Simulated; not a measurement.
# Pu, r2SCANh: a self-consistent calculation at fixed positions

Program: an electronic-structure code (development build), plane waves with its own PAW datasets. The cell matches entry 1537897 of the Crystallography Open Database, at 1.006 times its volume per atom.

## Input

Lengths are in Å, energies in eV and positions fractional. Keys for the starting density, mixing and convergence are left out.

```yaml
crystal:
  lattice:
    - [0.0, 2.322139, 2.322139]
    - [2.322139, 0.0, 2.322139]
    - [2.322139, 2.322139, 0.0]
  atoms:
    - { symbol: Pu, position: [0.0, 0.0, 0.0] }
kpoints:
  mp_grid: { grid: [4, 4, 4], shift: [0, 0, 0] }
magnetization:
  spin_polarized: false
scf:
  occupations: { method: fermi_dirac, width: 0.1049 }
hamiltonian:
  pseudopotentials: { kind: paw }
  xc: r2scanh
basis:
  ecutwfc: 500
```

## Result

The hybrid ran on the mesh above. Its free energy and density were then corrected to a 7×7×7 mesh, by adding the change that an r2SCAN run showed between the two meshes.

- Free energy: -15072.4735 eV per cell, -15072.4735 eV per atom (its zero depends on the PAW datasets)
- Valence electrons: 16
- Spin: not polarised

Electrons near each atom are the smooth valence density's integral over a sphere (radii in Å: Pu 1.40). The spheres may overlap, only waves up to 11 Å⁻¹ are summed, and the values aren't ionic charges.

| Atom | Electrons |
|---|---|
| Pu 1 | 13.45 |

Long-wave Fourier components of the smooth valence density, as the integral over the cell of the density times exp(-iG·r), in electrons:

| h k l | d, Å | Re | Im |
|---|---|---|---|
| 0 0 1 | 2.681 | 6.23 | 0.00 |
| 0 1 0 | 2.681 | 6.24 | 0.00 |
| 1 0 0 | 2.681 | 6.23 | 0.00 |
| 1 1 1 | 2.681 | 6.23 | 0.00 |
| 0 1 1 | 2.322 | 4.82 | 0.00 |
| 1 0 1 | 2.322 | 4.82 | 0.00 |
| 1 1 0 | 2.322 | 4.82 | 0.00 |
| 0 1 -1 | 1.642 | 1.77 | 0.00 |
| 1 0 -1 | 1.642 | 1.76 | 0.00 |
| 1 1 2 | 1.642 | 1.76 | 0.00 |
| 1 2 1 | 1.642 | 1.77 | 0.00 |
| 1 -1 0 | 1.642 | 1.77 | 0.00 |
| 2 1 1 | 1.642 | 1.76 | 0.00 |
| 0 1 2 | 1.400 | 0.69 | 0.00 |

This state isn't known to be the ground state.
